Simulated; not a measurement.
# Tl2S4In2, PBE with spin-orbit coupling: a self-consistent calculation at fixed positions

Program: an electronic-structure code (development build), plane waves with its own PAW datasets. The cell is a known structure type with other elements put in, then strained and with its atoms displaced. It was generated, and needn't be a real material.

## Input

Lengths are in Å, energies in eV and positions fractional. Keys for the starting density, mixing and convergence are left out.

```yaml
crystal:
  lattice:
    - [-3.974756, 3.826609, 3.440962]
    - [3.786586, -3.809299, 3.198521]
    - [3.939738, 3.774281, -3.420539]
  atoms:
    - { symbol: Tl, position: [0.250073, 0.240348, 0.003288] }
    - { symbol: Tl, position: [0.744838, 0.737817, 0.993596] }
    - { symbol: S, position: [0.70757, 0.216522, 0.888896] }
    - { symbol: S, position: [0.20015, 0.317538, 0.5087] }
    - { symbol: S, position: [0.309768, 0.813894, 0.149267] }
    - { symbol: S, position: [0.804192, 0.667487, 0.487471] }
    - { symbol: In, position: [0.706893, 0.259487, 0.470779] }
    - { symbol: In, position: [0.270224, 0.760783, 0.509866] }
kpoints:
  mp_grid: { grid: [4, 4, 4], shift: [0.5, 0.0, 0.5] }
magnetization:
  noncollinear: true
  spin_orbit: true
scf:
  occupations: { method: fermi_dirac, width: 0.0454 }
hamiltonian:
  pseudopotentials: { kind: paw_fr }
  xc: pbe
basis:
  ecutwfc: 420
```

## Result

- Free energy: -37770.3869 eV per cell, -4721.2984 eV per atom (its zero depends on the PAW datasets)
- Energy extrapolated to zero smearing: -37770.3869 eV per cell
- Valence electrons: 76
- k-points at the start of the run: 32
- Spin: spinor wavefunctions, with every site's spin moment under 0.01 μB

Electrons near each atom are the smooth valence density's integral over a sphere (radii in Å: Tl 1.40, S 1.32, In 1.40). The spheres may overlap, only waves up to 11 Å⁻¹ are summed, and the values aren't ionic charges.

| Atom | Electrons |
|---|---|
| Tl 1 | 11.19 |
| Tl 2 | 11.20 |
| S 3 | 5.18 |
| S 4 | 5.17 |
| S 5 | 5.30 |
| S 6 | 5.31 |
| In 7 | 11.51 |
| In 8 | 11.37 |

Long-wave Fourier components of the smooth valence density, as the integral over the cell of the density times exp(-iG·r), in electrons:

| h k l | d, Å | Re | Im |
|---|---|---|---|
| 1 -1 0 | 5.439 | -2.59 | -4.65 |
| 0 0 1 | 5.391 | -3.16 | -1.93 |
| 1 0 -1 | 5.177 | 2.72 | 0.46 |
| 1 0 0 | 5.009 | -4.32 | -0.18 |
| 0 1 -1 | 4.985 | 2.02 | -0.24 |
| 0 1 0 | 4.893 | -1.45 | -0.52 |
| 1 -1 -1 | 3.858 | 25.4 | -0.20 |
| 1 -1 1 | 3.800 | 23.5 | 3.19 |
| 1 1 -1 | 3.316 | -19.0 | -0.32 |
| 2 -1 -1 | 3.132 | -12.0 | -0.42 |
| 1 0 -2 | 3.107 | 9.19 | 0.91 |
| 2 -1 0 | 3.078 | 12.3 | 0.85 |
| 0 1 -2 | 3.049 | -9.92 | -0.08 |
| 1 -2 1 | 3.004 | 3.62 | -1.69 |

This state isn't known to be the ground state.
